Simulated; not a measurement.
# Pt4In2Eu4, a composed functional: a self-consistent calculation at fixed positions

Program: an electronic-structure code (development build), plane waves with its own PAW datasets. The cell is a known structure type with other elements put in, at an estimated volume. It was generated, and needn't be a real material.

## Input

Lengths are in Å, energies in eV and positions fractional. Keys for the starting density, mixing and convergence are left out.

```yaml
crystal:
  lattice:
    - [5.175382, 3.019141, 0.0]
    - [5.175382, -3.019141, 0.0]
    - [1.907008, 0.0, -8.149785]
  atoms:
    - { symbol: Pt, position: [0.27382, 0.99836, 0.99744] }
    - { symbol: Pt, position: [0.00164, 0.72618, 0.50256] }
    - { symbol: Pt, position: [0.72618, 0.00164, 0.00256] }
    - { symbol: Pt, position: [0.99836, 0.27382, 0.49744] }
    - { symbol: In, position: [0.1312, 0.8688, 0.75] }
    - { symbol: In, position: [0.8688, 0.1312, 0.25] }
    - { symbol: Eu, position: [0.49302, 0.21062, 0.64778] }
    - { symbol: Eu, position: [0.78938, 0.50698, 0.85222] }
    - { symbol: Eu, position: [0.50698, 0.78938, 0.35222] }
    - { symbol: Eu, position: [0.21062, 0.49302, 0.14778] }
kpoints:
  mp_grid: { grid: [4, 4, 3], shift: [0.5, 0.5, 0.5] }
magnetization:
  spin_polarized: false
scf:
  occupations: { method: fermi_dirac }
  lower_state_search: "off"
hamiltonian:
  pseudopotentials: { kind: paw }
  xc:
    exchange: { pbe: { weight: 1.0, kappa: 0.711, mu: 0.26 } }
    correlation: { pbe: { weight: 1.0, beta: 0.0732 } }
basis:
  ecutwfc: 420
```

## Result

- Free energy: -96761.9526 eV per cell, -9676.1953 eV per atom (its zero depends on the PAW datasets)
- Energy extrapolated to zero smearing: -96760.3533 eV per cell
- Valence electrons: 166
- k-points at the start of the run: 16
- Spin: not polarised

Electrons near each atom are the smooth valence density's integral over a sphere (radii in Å: Pt 1.40, In 1.40, Eu 1.40). The spheres may overlap, only waves up to 11 Å⁻¹ are summed, and the values aren't ionic charges.

| Atom | Electrons |
|---|---|
| Pt 1 | 16.92 |
| Pt 2 | 16.92 |
| Pt 3 | 16.92 |
| Pt 4 | 16.92 |
| In 5 | 11.57 |
| In 6 | 11.57 |
| Eu 7 | 14.68 |
| Eu 8 | 14.68 |
| Eu 9 | 14.68 |
| Eu 10 | 14.68 |

Long-wave Fourier components of the smooth valence density, as its integral over the cell times exp(-iG·r), in electrons:

| h k l | d, Å | Re | Im |
|---|---|---|---|
| 0 1 0 | 5.180 | 19.7 | 0.00 |
| 1 0 0 | 5.180 | 19.7 | 0.00 |
| 1 1 0 | 5.039 | -2.80 | 0.00 |
| 0 1 1 | 4.623 | 17.9 | 0.00 |
| 1 0 1 | 4.623 | -17.9 | 0.00 |
| 0 1 -1 | 4.157 | 9.98 | 0.00 |
| 1 0 -1 | 4.157 | -9.98 | 0.00 |
| 0 0 2 | 4.075 | 21.9 | 0.00 |
| 1 1 2 | 3.594 | 21.5 | 0.00 |
| 0 1 2 | 3.402 | -6.25 | 0.00 |
| 1 0 2 | 3.402 | -6.25 | 0.00 |
| 0 1 -2 | 3.035 | 30.7 | 0.00 |
| 1 0 -2 | 3.035 | 30.7 | 0.00 |
| 1 -1 0 | 3.019 | -16.0 | 0.00 |

This state isn't known to be the ground state.
